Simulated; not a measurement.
# InBa2Cl6Na, r2SCAN: a self-consistent calculation at fixed positions

Program: an electronic-structure code (development build), plane waves with its own PAW datasets. The cell is a known structure type with other elements put in, at an estimated volume, with no exact symmetry. It was generated, and needn't be a real material.

## Input

Lengths are in Å, energies in eV and positions fractional. Keys for the starting density, mixing and convergence are left out.

```yaml
crystal:
  lattice:
    - [0.04317314, 5.25307453, 5.08739415]
    - [5.07058228, 0.06745942, 5.06310686]
    - [5.0946112, 5.25281717, 0.0434305]
  atoms:
    - { symbol: In, position: [0.510423, 0.485835, 0.513062] }
    - { symbol: Ba, position: [0.280731, 0.234749, 0.239724] }
    - { symbol: Ba, position: [0.746634, 0.7472, 0.753251] }
    - { symbol: Cl, position: [0.746821, 0.255697, 0.263108] }
    - { symbol: Cl, position: [0.262015, 0.734613, 0.24606] }
    - { symbol: Cl, position: [0.274677, 0.74395, 0.742038] }
    - { symbol: Cl, position: [0.71394, 0.283712, 0.740376] }
    - { symbol: Cl, position: [0.259391, 0.250996, 0.755207] }
    - { symbol: Cl, position: [0.736449, 0.739983, 0.260532] }
    - { symbol: Na, position: [0.016111, 0.012501, 0.980211] }
kpoints:
  mp_grid: { grid: [3, 3, 3], shift: [0.0, 0.0, 0.5] }
magnetization:
  spin_polarized: false
scf:
  occupations: { method: fermi_dirac }
  lower_state_search: "off"
hamiltonian:
  pseudopotentials: { kind: paw }
  xc: r2scan
basis:
  ecutwfc: 500
```

## Result

- Free energy: -25547.4706 eV per cell, -2554.7471 eV per atom (its zero depends on the PAW datasets)
- Energy extrapolated to zero smearing: -25547.3809 eV per cell
- Valence electrons: 84
- k-points at the start of the run: 14
- Spin: not polarised

Electrons near each atom are the smooth valence density's integral over a sphere (radii in Å: In 1.40, Ba 1.40, Cl 1.28, Na 1.40). The spheres may overlap, only waves up to 11 Å⁻¹ are summed, and the values aren't ionic charges.

| Atom | Electrons |
|---|---|
| In 1 | 11.87 |
| Ba 2 | 7.29 |
| Ba 3 | 7.29 |
| Cl 4 | 6.30 |
| Cl 5 | 6.25 |
| Cl 6 | 6.30 |
| Cl 7 | 6.37 |
| Cl 8 | 6.32 |
| Cl 9 | 6.30 |
| Na 10 | 8.47 |

Long-wave Fourier components of the smooth valence density, as its integral over the cell times exp(-iG·r), in electrons:

| h k l | d, Å | Re | Im |
|---|---|---|---|
| 1 1 1 | 5.959 | -3.91 | 0.13 |
| 1 0 0 | 5.892 | -8.07 | -0.13 |
| 0 0 1 | 5.892 | -3.44 | 1.84 |
| 0 1 0 | 5.856 | -4.92 | -1.38 |
| 1 0 1 | 5.218 | 16.8 | -3.18 |
| 0 1 1 | 5.061 | 16.7 | -0.82 |
| 1 1 0 | 5.053 | 16.6 | -1.78 |
| 1 1 2 | 3.657 | 16.1 | -1.12 |
| 2 1 1 | 3.654 | 16.0 | -5.61 |
| 1 -1 0 | 3.610 | 16.3 | -3.40 |
| 0 1 -1 | 3.607 | 15.9 | 0.67 |
| 1 2 1 | 3.582 | 15.8 | 0.34 |
| 1 0 -1 | 3.569 | 15.6 | -2.21 |
| 2 1 2 | 3.153 | -1.31 | 1.67 |

This state isn't known to be the ground state.
